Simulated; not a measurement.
# P12Sb2Mn, r2SCAN: a self-consistent calculation at fixed positions

Program: an electronic-structure code (development build), plane waves with its own PAW datasets. The cell is a known structure type with other elements put in, then strained and with its atoms displaced. It was generated, and needn't be a real material.

## Input

Lengths are in Å, energies in eV and positions fractional. Keys for the starting density, mixing and convergence are left out.

```yaml
crystal:
  lattice:
    - [5.723706, -0.014285, 0.00963]
    - [2.817618, 5.45596, -0.044774]
    - [0.150667, 2.905264, 9.460157]
  atoms:
    - { symbol: P, position: [0.987263, 0.236414, 0.579193] }
    - { symbol: P, position: [0.061972, 0.760129, 0.444916] }
    - { symbol: P, position: [0.011542, 0.212805, 0.863331] }
    - { symbol: P, position: [0.019349, 0.739687, 0.124596] }
    - { symbol: Sb, position: [0.262357, 0.969512, 0.766946] }
    - { symbol: Sb, position: [0.732505, 0.99323, 0.224896] }
    - { symbol: P, position: [0.532288, 0.756519, 0.937458] }
    - { symbol: P, position: [0.470543, 0.249471, 0.058011] }
    - { symbol: Mn, position: [0.487107, 0.526389, 0.496211] }
    - { symbol: P, position: [0.456168, 0.796087, 0.638027] }
    - { symbol: P, position: [0.490092, 0.227821, 0.389134] }
    - { symbol: P, position: [0.083927, 0.724513, 0.792894] }
    - { symbol: P, position: [0.979978, 0.228977, 0.197805] }
    - { symbol: P, position: [0.417136, 0.211698, 0.687336] }
    - { symbol: P, position: [0.624121, 0.74531, 0.305371] }
kpoints:
  mp_grid: { grid: [4, 4, 2], shift: [0.0, 0.0, 0.5] }
magnetization:
  spin_polarized: false
scf:
  occupations: { method: methfessel_paxton, width: 0.0368 }
  lower_state_search: "off"
hamiltonian:
  pseudopotentials: { kind: paw }
  xc: r2scan
basis:
  ecutwfc: 500
```

## Result

- Free energy: -25969.0901 eV per cell, -1731.2727 eV per atom (its zero depends on the PAW datasets)
- Energy extrapolated to zero smearing: -25969.0896 eV per cell
- Valence electrons: 105
- k-points at the start of the run: 16
- Spin: not polarised

Electrons near each atom are the smooth valence density's integral over a sphere (radii in Å: P 1.39, Sb 1.40, Mn 1.40). The spheres may overlap, only waves up to 11 Å⁻¹ are summed, and the values aren't ionic charges.

| Atom | Electrons |
|---|---|
| P 1 | 4.55 |
| P 2 | 4.37 |
| P 3 | 4.76 |
| P 4 | 4.44 |
| Sb 5 | 15.70 |
| Sb 6 | 14.80 |
| P 7 | 4.70 |
| P 8 | 4.69 |
| Mn 9 | 14.91 |
| P 10 | 5.30 |
| P 11 | 4.29 |
| P 12 | 4.47 |
| P 13 | 4.08 |
| P 14 | 4.81 |
| P 15 | 5.26 |

Long-wave Fourier components of the smooth valence density, as its integral over the cell times exp(-iG·r), in electrons:

| h k l | d, Å | Re | Im |
|---|---|---|---|
| 0 0 1 | 9.486 | -11.3 | 1.27 |
| 0 1 1 | 5.263 | 13.5 | 0.01 |
| 0 1 0 | 5.237 | 14.7 | 5.17 |
| 1 0 0 | 5.056 | -14.4 | -4.50 |
| 1 1 0 | 4.989 | 10.4 | -1.64 |
| 0 0 2 | 4.743 | -11.4 | -1.59 |
| 1 1 1 | 4.723 | 14.0 | 4.86 |
| 1 0 -1 | 4.702 | -14.7 | 2.19 |
| 1 0 1 | 4.255 | 39.3 | 2.64 |
| 1 1 -1 | 4.161 | -37.1 | -1.88 |
| 0 1 2 | 4.153 | -37.5 | -3.26 |
| 0 1 -1 | 4.115 | 15.1 | -2.67 |
| 1 1 2 | 3.735 | 18.6 | 2.77 |
| 1 0 -2 | 3.687 | -15.1 | 0.38 |

This state isn't known to be the ground state.
